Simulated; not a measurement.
# SiCaO4Li2, a composed functional: a self-consistent calculation at fixed positions

Program: an electronic-structure code (development build), plane waves with its own PAW datasets. The cell is strained, with displaced atoms. It was generated, and needn't be a real material.

## Input

Lengths are in Å, energies in eV and positions fractional. Keys for the starting density, mixing and convergence are left out.

```yaml
crystal:
  lattice:
    - [-2.486164, 2.576053, 3.158456]
    - [2.571346, -2.569277, 3.219467]
    - [2.419134, 2.502247, -3.153184]
  atoms:
    - { symbol: Si, position: [0.030013, 0.040628, 0.024966] }
    - { symbol: Ca, position: [0.464845, 0.480698, 0.954987] }
    - { symbol: O, position: [0.328514, 0.327522, 0.376959] }
    - { symbol: O, position: [0.668013, 0.057795, 0.995921] }
    - { symbol: O, position: [0.949515, 0.962547, 0.633866] }
    - { symbol: O, position: [0.018531, 0.680267, 0.999071] }
    - { symbol: Li, position: [0.720766, 0.235066, 0.470373] }
    - { symbol: Li, position: [0.253021, 0.749001, 0.486153] }
kpoints:
  mp_grid: { grid: [3, 3, 3], shift: [0, 0, 0] }
magnetization:
  spin_polarized: false
scf:
  occupations: { method: fermi_dirac }
hamiltonian:
  pseudopotentials: { kind: paw }
  xc:
    exchange: pbe
    correlation: pbe
    exx: { coeff: 0.325, omega: 0.203 }
basis:
  ecutwfc: 420
```

## Result

The hybrid ran on the mesh above. Its free energy and density were then corrected to a 5×5×5 mesh, by adding the change that a PBE run showed between the two meshes.

- Free energy: -5143.3652 eV per cell, -642.9206 eV per atom (its zero depends on the PAW datasets)
- Valence electrons: 44
- k-points at the start of the run: 14
- Spin: not polarised

Electrons near each atom are the smooth valence density's integral over a sphere (radii in Å: Si 1.40, Ca 1.40, O 0.95, Li 1.40). The spheres may overlap, only waves up to 11 Å⁻¹ are summed, and the values aren't ionic charges.

| Atom | Electrons |
|---|---|
| Si 1 | 8.21 |
| Ca 2 | 8.50 |
| O 3 | 6.06 |
| O 4 | 5.87 |
| O 5 | 5.94 |
| O 6 | 5.85 |
| Li 7 | 3.85 |
| Li 8 | 3.68 |

Long-wave Fourier components of the smooth valence density, as the integral over the cell of the density times exp(-iG·r), in electrons:

| h k l | d, Å | Re | Im |
|---|---|---|---|
| 0 1 0 | 3.981 | 0.43 | -1.76 |
| 1 0 0 | 3.977 | -0.23 | -0.82 |
| 0 1 -1 | 3.967 | 0.15 | 0.68 |
| 1 0 -1 | 3.879 | 0.74 | 1.11 |
| 1 -1 0 | 3.606 | 7.28 | -0.12 |
| 0 0 1 | 3.511 | 6.54 | 1.42 |
| 1 1 -1 | 3.188 | -0.83 | -0.03 |
| 1 -1 1 | 2.538 | -2.86 | 1.38 |
| 1 -1 -1 | 2.494 | -1.87 | -2.24 |
| 0 2 -1 | 2.409 | 6.99 | -13.7 |
| 1 1 0 | 2.385 | 7.25 | 14.4 |
| 2 0 -1 | 2.368 | 8.69 | -11.0 |
| 1 1 -2 | 2.337 | 7.22 | 10.9 |
| 1 -2 1 | 2.160 | -7.55 | 4.65 |

This state isn't known to be the ground state.
